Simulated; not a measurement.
# Ce2Pt4, a composed functional: a self-consistent calculation at fixed positions

Program: an electronic-structure code (development build), plane waves with its own PAW datasets. The cell is a known structure type with other elements put in, at an estimated volume. It was generated, and needn't be a real material.

## Input

Lengths are in Å, energies in eV and positions fractional. Keys for the starting density, mixing and convergence are left out.

```yaml
crystal:
  lattice:
    - [0.0, 3.7923, 3.7923]
    - [3.7923, 0.0, 3.7923]
    - [3.7923, 3.7923, 0.0]
  atoms:
    - { symbol: Ce, position: [0.0, 0.0, 0.0] }
    - { symbol: Ce, position: [0.25, 0.25, 0.25] }
    - { symbol: Pt, position: [0.625, 0.625, 0.625] }
    - { symbol: Pt, position: [0.125, 0.625, 0.625] }
    - { symbol: Pt, position: [0.625, 0.625, 0.125] }
    - { symbol: Pt, position: [0.625, 0.125, 0.625] }
kpoints:
  mp_grid: { grid: [4, 4, 4], shift: [0.0, 0.0, 0.0] }
magnetization:
  spin_polarized: false
scf:
  occupations: { method: fermi_dirac }
  lower_state_search: "off"
hamiltonian:
  pseudopotentials: { kind: paw }
  xc: { exchange: { rpw86: 0.25, slater: 0.75 }, correlation: lda }
basis:
  ecutwfc: 420
```

## Result

- Free energy: -62379.0131 eV per cell, -10396.5022 eV per atom (its zero depends on the PAW datasets)
- Energy extrapolated to zero smearing: -62378.8060 eV per cell
- Valence electrons: 96
- k-points at the start of the run: 8
- Spin: not polarised

Electrons near each atom are the smooth valence density's integral over a sphere (radii in Å: Ce 1.40, Pt 1.40). The spheres may overlap, only waves up to 11 Å⁻¹ are summed, and the values aren't ionic charges.

| Atom | Electrons |
|---|---|
| Ce 1 | 9.49 |
| Ce 2 | 9.49 |
| Pt 3 | 17.23 |
| Pt 4 | 17.23 |
| Pt 5 | 17.23 |
| Pt 6 | 17.23 |

Long-wave Fourier components of the smooth valence density, as its integral over the cell times exp(-iG·r), in electrons:

| h k l | d, Å | Re | Im |
|---|---|---|---|
| 0 1 0 | 4.379 | -12.5 | 12.5 |
| 1 0 0 | 4.379 | -12.5 | 12.5 |
| 0 0 1 | 4.379 | -12.5 | 12.5 |
| 1 1 1 | 4.379 | -12.5 | -12.5 |
| 1 -1 0 | 2.682 | 7.26 | 0.00 |
| 0 1 -1 | 2.682 | 7.26 | 0.00 |
| 1 0 -1 | 2.682 | 7.26 | 0.00 |
| 1 2 1 | 2.682 | 7.26 | 0.00 |
| 2 1 1 | 2.682 | 7.26 | 0.00 |
| 1 1 2 | 2.682 | 7.26 | 0.00 |
| 0 2 1 | 2.287 | 13.7 | 13.7 |
| 1 2 0 | 2.287 | 13.7 | 13.7 |
| 1 -1 1 | 2.287 | 13.7 | -13.7 |
| 1 -1 -1 | 2.287 | 13.7 | 13.7 |

This state isn't known to be the ground state.
